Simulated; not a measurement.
# In4Pd4, PBE: a self-consistent calculation at fixed positions

Program: an electronic-structure code (development build), plane waves with its own PAW datasets. The cell is a known structure type with other elements put in, then strained and with its atoms displaced. It was generated, and needn't be a real material.

## Input

Lengths are in Å, energies in eV and positions fractional. Keys for the starting density, mixing and convergence are left out.

```yaml
crystal:
  lattice:
    - [6.32974, 0.03057, -0.02153]
    - [0.018701, 3.748722, -0.025775]
    - [-0.020881, -0.040866, 6.16068]
  atoms:
    - { symbol: In, position: [0.579894, 0.205625, 0.187427] }
    - { symbol: In, position: [0.893651, 0.246473, 0.684169] }
    - { symbol: In, position: [0.110528, 0.648121, 0.343799] }
    - { symbol: In, position: [0.435112, 0.710981, 0.868883] }
    - { symbol: Pd, position: [0.18907, 0.273368, 0.063827] }
    - { symbol: Pd, position: [0.324723, 0.269771, 0.47716] }
    - { symbol: Pd, position: [0.68732, 0.675752, 0.466205] }
    - { symbol: Pd, position: [0.782191, 0.834244, 0.996451] }
kpoints:
  mp_grid: { grid: [3, 5, 3], shift: [0.0, 0.0, 0.0] }
magnetization:
  spin_polarized: false
scf:
  occupations: { method: fermi_dirac }
  lower_state_search: "off"
hamiltonian:
  pseudopotentials: { kind: paw }
  xc: pbe
basis:
  ecutwfc: 420
```

## Result

- Free energy: -50280.0264 eV per cell, -6285.0033 eV per atom (its zero depends on the PAW datasets)
- Energy extrapolated to zero smearing: -50279.9686 eV per cell
- Valence electrons: 124
- k-points at the start of the run: 23
- Spin: not polarised

Electrons near each atom are the smooth valence density's integral over a sphere (radii in Å: In 1.40, Pd 1.40). The spheres may overlap, only waves up to 11 Å⁻¹ are summed, and the values aren't ionic charges.

| Atom | Electrons |
|---|---|
| In 1 | 12.15 |
| In 2 | 11.60 |
| In 3 | 12.22 |
| In 4 | 11.70 |
| Pd 5 | 17.60 |
| Pd 6 | 17.79 |
| Pd 7 | 17.48 |
| Pd 8 | 17.70 |

Long-wave Fourier components of the smooth valence density, as its integral over the cell times exp(-iG·r), in electrons:

| h k l | d, Å | Re | Im |
|---|---|---|---|
| 1 0 0 | 6.329 | -6.95 | 2.08 |
| 0 0 1 | 6.160 | 0.40 | -12.8 |
| 1 0 -1 | 4.429 | 11.5 | -0.44 |
| 1 0 1 | 4.400 | -4.96 | 3.94 |
| 0 1 0 | 3.748 | -7.81 | -4.76 |
| 1 1 0 | 3.239 | -27.3 | 6.30 |
| 0 1 -1 | 3.221 | 18.3 | -0.19 |
| 1 -1 0 | 3.212 | 26.5 | 11.9 |
| 0 1 1 | 3.183 | 8.95 | 5.63 |
| 2 0 0 | 3.165 | -22.9 | -3.51 |
| 0 0 2 | 3.080 | 28.2 | 3.99 |
| 1 1 -1 | 2.885 | -20.4 | -8.42 |
| 1 -1 1 | 2.857 | -14.2 | 13.2 |
| 1 1 1 | 2.849 | 19.1 | 16.8 |

This state isn't known to be the ground state.
